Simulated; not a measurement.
# Pb2Sb2O4Cl, a composed functional: a self-consistent calculation at fixed positions

Program: an electronic-structure code (development build), plane waves with its own PAW datasets. The cell is a crystal's, with a point defect. It was generated, and needn't be a real material.

## Input

Lengths are in Å, energies in eV and positions fractional. Keys for the starting density, mixing and convergence are left out.

```yaml
crystal:
  lattice:
    - [5.716263, -0.001324, -0.106268]
    - [2.859578, -6.092281, -0.132829]
    - [0.103329, -0.070915, -5.83451]
  atoms:
    - { symbol: Pb, position: [0.391854, 0.249341, 0.774912] }
    - { symbol: Pb, position: [0.614036, 0.777102, 0.239076] }
    - { symbol: Sb, position: [0.092706, 0.824587, 0.741258] }
    - { symbol: Sb, position: [0.938831, 0.133793, 0.257601] }
    - { symbol: O, position: [0.208617, 0.003398, 0.991637] }
    - { symbol: O, position: [0.783324, 0.993536, 0.490469] }
    - { symbol: O, position: [0.786632, 0.000234, 0.986176] }
    - { symbol: O, position: [0.244814, 0.011007, 0.489369] }
    - { symbol: Cl, position: [0.735758, 0.516789, 0.727054] }
kpoints:
  mp_grid: { grid: [4, 3, 3], shift: [0.0, 0.0, 0.0] }
magnetization:
  spin_polarized: false
scf:
  occupations: { method: fermi_dirac }
  lower_state_search: "off"
hamiltonian:
  pseudopotentials: { kind: paw }
  xc: { exchange: r2scan, correlation: pbesol }
basis:
  ecutwfc: 500
```

## Result

- Free energy: -40253.5904 eV per cell, -4472.6212 eV per atom (its zero depends on the PAW datasets)
- Energy extrapolated to zero smearing: -40253.5523 eV per cell
- Valence electrons: 89
- k-points at the start of the run: 19
- Spin: not polarised

Electrons near each atom are the smooth valence density's integral over a sphere (radii in Å: Pb 1.40, Sb 1.40, O 0.95, Cl 1.28). The spheres may overlap, only waves up to 11 Å⁻¹ are summed, and the values aren't ionic charges.

| Atom | Electrons |
|---|---|
| Pb 1 | 11.73 |
| Pb 2 | 11.75 |
| Sb 3 | 12.87 |
| Sb 4 | 13.18 |
| O 5 | 5.69 |
| O 6 | 5.71 |
| O 7 | 5.68 |
| O 8 | 5.66 |
| Cl 9 | 6.20 |

Long-wave Fourier components of the smooth valence density, as its integral over the cell times exp(-iG·r), in electrons:

| h k l | d, Å | Re | Im |
|---|---|---|---|
| 0 1 0 | 6.090 | 32.7 | 1.96 |
| 0 0 1 | 5.830 | 0.42 | 5.83 |
| 1 0 0 | 5.173 | 7.98 | 3.82 |
| 1 1 0 | 5.172 | 9.07 | -3.58 |
| 0 1 1 | 4.266 | 0.96 | -9.95 |
| 0 1 -1 | 4.159 | -0.47 | 7.73 |
| 1 1 1 | 3.956 | -19.1 | 2.51 |
| 1 0 1 | 3.913 | 15.6 | -2.36 |
| 1 0 -1 | 3.828 | -17.8 | 0.58 |
| 1 1 -1 | 3.788 | 17.5 | 0.29 |
| 1 -1 0 | 3.310 | 16.1 | -3.80 |
| 1 2 0 | 3.309 | 14.9 | 2.29 |
| 0 2 0 | 3.045 | 0.59 | -0.45 |
| 1 2 1 | 2.931 | -28.4 | -0.59 |

This state isn't known to be the ground state.
